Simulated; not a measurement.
# S2C, PBE: a self-consistent calculation at fixed positions

Program: an electronic-structure code (development build), plane waves with its own PAW datasets. The cell is a known structure type with other elements put in, at an estimated volume. It was generated, and needn't be a real material.

## Input

Lengths are in Å, energies in eV and positions fractional. Keys for the starting density, mixing and convergence are left out.

```yaml
crystal:
  lattice:
    - [2.842431, 1.660776, 0.0]
    - [2.842431, -1.660776, 0.0]
    - [0.961217, 0.0, -10.52532]
  atoms:
    - { symbol: S, position: [0.3142, 0.3142, 0.124] }
    - { symbol: S, position: [0.6858, 0.6858, 0.876] }
    - { symbol: C, position: [0.0, 0.0, 0.0] }
kpoints:
  mp_grid: { grid: [6, 6, 2], shift: [0.5, 0.5, 0.5] }
magnetization:
  spin_polarized: false
scf:
  occupations: { method: fermi_dirac }
  lower_state_search: "off"
hamiltonian:
  pseudopotentials: { kind: paw }
  xc: pbe
basis:
  ecutwfc: 420
```

## Result

- Free energy: -2049.5510 eV per cell, -683.1837 eV per atom (its zero depends on the PAW datasets)
- Energy extrapolated to zero smearing: -2049.5096 eV per cell
- Valence electrons: 16
- k-points at the start of the run: 21
- Spin: not polarised

Electrons near each atom are the smooth valence density's integral over a sphere (radii in Å: S 1.32, C 1.06). The spheres may overlap, only waves up to 11 Å⁻¹ are summed, and the values aren't ionic charges.

| Atom | Electrons |
|---|---|
| S 1 | 4.97 |
| S 2 | 4.97 |
| C 3 | 3.19 |

Long-wave Fourier components of the smooth valence density, as its integral over the cell times exp(-iG·r), in electrons:

| h k l | d, Å | Re | Im |
|---|---|---|---|
| 0 0 1 | 10.525 | 11.7 | 0.00 |
| 0 0 2 | 5.263 | 3.33 | 0.00 |
| 0 0 3 | 3.508 | -1.81 | 0.00 |
| 0 1 0 | 2.865 | 0.22 | 0.00 |
| 1 0 0 | 2.865 | 0.22 | 0.00 |
| 1 1 0 | 2.831 | -1.12 | 0.00 |
| 1 1 1 | 2.798 | 2.05 | 0.00 |
| 0 1 1 | 2.797 | -2.14 | 0.00 |
| 1 0 1 | 2.797 | -2.14 | 0.00 |
| 0 1 -1 | 2.733 | 3.48 | 0.00 |
| 1 0 -1 | 2.733 | 3.48 | 0.00 |
| 1 1 -1 | 2.673 | -2.15 | 0.00 |
| 0 0 4 | 2.631 | -1.97 | 0.00 |
| 1 1 2 | 2.593 | 4.44 | 0.00 |

This state isn't known to be the ground state.
